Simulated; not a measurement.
# ThTe, PBE: a self-consistent calculation at fixed positions

Program: an electronic-structure code (development build), plane waves with its own PAW datasets. The cell is a known structure type with other elements put in, then strained and with its atoms displaced. It was generated, and needn't be a real material.

## Input

Lengths are in Å, energies in eV and positions fractional. Keys for the starting density, mixing and convergence are left out.

```yaml
crystal:
  lattice:
    - [0.023784, 3.038871, 2.963993]
    - [3.122951, -0.033467, 3.021243]
    - [3.173318, 3.146488, -0.083833]
  atoms:
    - { symbol: Th, position: [0.036373, 0.985124, 0.010952] }
    - { symbol: Te, position: [0.473499, 0.513585, 0.507392] }
kpoints:
  mp_grid: { grid: [5, 5, 5], shift: [0.5, 0.0, 0.5] }
magnetization:
  spin_polarized: false
scf:
  occupations: { method: fermi_dirac }
  lower_state_search: "off"
hamiltonian:
  pseudopotentials: { kind: paw }
  xc: pbe
basis:
  ecutwfc: 420
```

## Result

- Free energy: -20215.3530 eV per cell, -10107.6765 eV per atom (its zero depends on the PAW datasets)
- Energy extrapolated to zero smearing: -20215.3319 eV per cell
- Valence electrons: 28
- k-points at the start of the run: 63
- Spin: not polarised

Electrons near each atom are the smooth valence density's integral over a sphere (radii in Å: Th 1.40, Te 1.40). The spheres may overlap, only waves up to 11 Å⁻¹ are summed, and the values aren't ionic charges.

| Atom | Electrons |
|---|---|
| Th 1 | 8.64 |
| Te 2 | 14.41 |

Long-wave Fourier components of the smooth valence density, as its integral over the cell times exp(-iG·r), in electrons:

| h k l | d, Å | Re | Im |
|---|---|---|---|
| 0 0 1 | 3.664 | -5.58 | 0.14 |
| 0 1 0 | 3.587 | -5.58 | 1.43 |
| 1 1 1 | 3.532 | -5.71 | -1.43 |
| 1 0 0 | 3.497 | -5.60 | -2.94 |
| 0 1 1 | 3.135 | 13.8 | -1.17 |
| 1 0 1 | 3.106 | 13.4 | -0.05 |
| 1 1 0 | 3.032 | 13.2 | 0.24 |
| 1 1 2 | 2.233 | 8.56 | -0.54 |
| 0 1 -1 | 2.221 | 8.48 | 0.00 |
| 1 0 -1 | 2.188 | 8.14 | 1.18 |
| 1 -1 0 | 2.181 | 8.00 | 1.19 |
| 1 2 1 | 2.171 | 8.18 | -0.50 |
| 2 1 1 | 2.122 | 7.61 | 0.72 |
| 1 0 2 | 1.909 | -4.76 | -0.65 |

This state isn't known to be the ground state.
